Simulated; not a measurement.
# TiS2Li, PBE with spin-orbit coupling: a self-consistent calculation at fixed positions

Program: an electronic-structure code (development build), plane waves with its own PAW datasets. The cell is strained, with displaced atoms. It was generated, and needn't be a real material.

## Input

Lengths are in Å, energies in eV and positions fractional. Keys for the starting density, mixing and convergence are left out.

```yaml
crystal:
  lattice:
    - [1.698786, 2.983888, -0.011132]
    - [-1.718707, 2.995389, -0.060643]
    - [0.088573, -0.074132, 6.334356]
  atoms:
    - { symbol: Ti, position: [0.014441, 0.987886, 0.013793], spin: 1, spin_axis: [0.01398, -0.0117, 0.99983] }
    - { symbol: S, position: [0.293602, 0.332618, 0.238907] }
    - { symbol: S, position: [0.660375, 0.634567, 0.746405] }
    - { symbol: Li, position: [0.995943, 0.032101, 0.515428] }
kpoints:
  mp_grid: { grid: [6, 6, 3], shift: [0.5, 0.0, 0.0] }
magnetization:
  noncollinear: true
  spin_orbit: true
scf:
  occupations: { method: fermi_dirac }
hamiltonian:
  pseudopotentials: { kind: paw_fr }
  xc: pbe
basis:
  ecutwfc: 420
```

## Result

- Free energy: -4514.0618 eV per cell, -1128.5154 eV per atom (its zero depends on the PAW datasets)
- Energy extrapolated to zero smearing: -4514.0266 eV per cell
- Valence electrons: 27
- k-points at the start of the run: 108
- Spin: spinor wavefunctions, with every site's spin moment under 0.01 μB

Electrons near each atom are the smooth valence density's integral over a sphere (radii in Å: Ti 1.40, S 1.32, Li 1.40). The spheres may overlap, only waves up to 11 Å⁻¹ are summed, and the values aren't ionic charges.

| Atom | Electrons |
|---|---|
| Ti 1 | 10.93 |
| S 2 | 5.48 |
| S 3 | 5.39 |
| Li 4 | 2.92 |

Long-wave Fourier components of the smooth valence density, as its integral over the cell times exp(-iG·r), in electrons:

| h k l | d, Å | Re | Im |
|---|---|---|---|
| 0 0 1 | 6.331 | 8.09 | -0.61 |
| 0 0 2 | 3.166 | 3.45 | -2.25 |
| 1 1 0 | 2.989 | 6.48 | -1.12 |
| 0 1 0 | 2.974 | 5.96 | -0.16 |
| 1 0 0 | 2.958 | 6.92 | -0.92 |
| 0 1 -1 | 2.730 | 8.39 | 1.48 |
| 1 1 -1 | 2.728 | 1.13 | -0.17 |
| 1 0 1 | 2.693 | 0.88 | -1.83 |
| 1 1 1 | 2.679 | 8.30 | 0.87 |
| 1 0 -1 | 2.667 | 8.61 | 0.12 |
| 0 1 1 | 2.655 | 1.49 | -0.08 |
| 0 1 -2 | 2.208 | 8.33 | 1.36 |
| 1 1 -2 | 2.199 | 7.97 | 1.03 |
| 1 0 2 | 2.175 | 7.43 | -1.48 |

This state isn't known to be the ground state.
